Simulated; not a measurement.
# La4Cu4Ga11Zn, r2SCAN: a self-consistent calculation at fixed positions

Program: an electronic-structure code (development build), plane waves with its own PAW datasets. The cell is a crystal's, with a point defect. It was generated, and needn't be a real material.

## Input

Lengths are in Å, energies in eV and positions fractional. Keys for the starting density, mixing and convergence are left out.

```yaml
crystal:
  lattice:
    - [2.060269, 6.713742, 5.418482]
    - [6.20663, -1.997311, 5.111958]
    - [2.22658, 2.067556, -5.277131]
  atoms:
    - { symbol: La, position: [0.060417, 0.030959, 0.83091] }
    - { symbol: La, position: [0.077053, 0.547051, 0.340517] }
    - { symbol: La, position: [0.573936, 0.29314, 0.604289] }
    - { symbol: La, position: [0.559988, 0.77784, 0.067133] }
    - { symbol: Cu, position: [0.251774, 0.132484, 0.346599] }
    - { symbol: Cu, position: [0.238599, 0.659008, 0.858201] }
    - { symbol: Cu, position: [0.75278, 0.366948, 0.094616] }
    - { symbol: Cu, position: [0.763858, 0.860206, 0.596861] }
    - { symbol: Ga, position: [0.447566, 0.486728, 0.162664] }
    - { symbol: Ga, position: [0.452649, 0.975586, 0.662383] }
    - { symbol: Ga, position: [0.931965, 0.217054, 0.388704] }
    - { symbol: Ga, position: [0.943288, 0.70943, 0.893779] }
    - { symbol: Ga, position: [0.175089, 0.342495, 0.776896] }
    - { symbol: Ga, position: [0.17787, 0.846426, 0.277396] }
    - { symbol: Ga, position: [0.690404, 0.09255, 0.002976] }
    - { symbol: Zn, position: [0.679165, 0.612177, 0.545559] }
    - { symbol: Ga, position: [0.36617, 0.196573, 0.059179] }
    - { symbol: Ga, position: [0.385325, 0.688116, 0.558558] }
    - { symbol: Ga, position: [0.883089, 0.42784, 0.795504] }
    - { symbol: Ga, position: [0.855172, 0.94832, 0.318381] }
kpoints:
  mp_grid: { grid: [3, 3, 3], shift: [0.5, 0.0, 0.5] }
magnetization:
  spin_polarized: false
scf:
  occupations: { method: fermi_dirac }
  lower_state_search: "off"
hamiltonian:
  pseudopotentials: { kind: paw }
  xc: r2scan
basis:
  ecutwfc: 500
```

## Result

- Free energy: -96612.2048 eV per cell, -4830.6102 eV per atom (its zero depends on the PAW datasets)
- Energy extrapolated to zero smearing: -96612.0936 eV per cell
- Valence electrons: 275
- k-points at the start of the run: 14
- Spin: not polarised

Electrons near each atom are the smooth valence density's integral over a sphere (radii in Å: La 1.40, Cu 1.40, Ga 1.40, Zn 1.40). The spheres may overlap, only waves up to 11 Å⁻¹ are summed, and the values aren't ionic charges.

| Atom | Electrons |
|---|---|
| La 1 | 8.16 |
| La 2 | 8.17 |
| La 3 | 8.17 |
| La 4 | 8.17 |
| Cu 5 | 18.58 |
| Cu 6 | 18.63 |
| Cu 7 | 18.65 |
| Cu 8 | 18.73 |
| Ga 9 | 12.16 |
| Ga 10 | 12.16 |
| Ga 11 | 12.18 |
| Ga 12 | 12.18 |
| Ga 13 | 12.15 |
| Ga 14 | 12.15 |
| Ga 15 | 12.18 |
| Zn 16 | 11.45 |
| Ga 17 | 12.26 |
| Ga 18 | 12.37 |
| Ga 19 | 12.38 |
| Ga 20 | 12.33 |

Long-wave Fourier components of the smooth valence density, as its integral over the cell times exp(-iG·r), in electrons:

| h k l | d, Å | Re | Im |
|---|---|---|---|
| 1 0 0 | 8.226 | 3.04 | 1.96 |
| 0 1 0 | 7.348 | 2.32 | 2.91 |
| 1 1 0 | 6.683 | 2.80 | -0.69 |
| 0 0 1 | 5.707 | 1.59 | 4.36 |
| 0 1 -1 | 5.350 | 3.83 | -2.68 |
| 1 1 -1 | 5.284 | 23.8 | 46.8 |
| 1 0 -1 | 4.851 | 3.92 | -3.36 |
| 1 -1 0 | 4.756 | -2.01 | 1.93 |
| 1 0 1 | 4.542 | -4.11 | -0.69 |
| 2 1 0 | 4.233 | -3.87 | 5.10 |
| 2 0 0 | 4.113 | -45.1 | 20.4 |
| 0 1 1 | 3.968 | -47.4 | -32.7 |
| 1 -1 1 | 3.965 | -47.3 | -39.0 |
| 1 2 -1 | 3.887 | 4.31 | 0.46 |

This state isn't known to be the ground state.
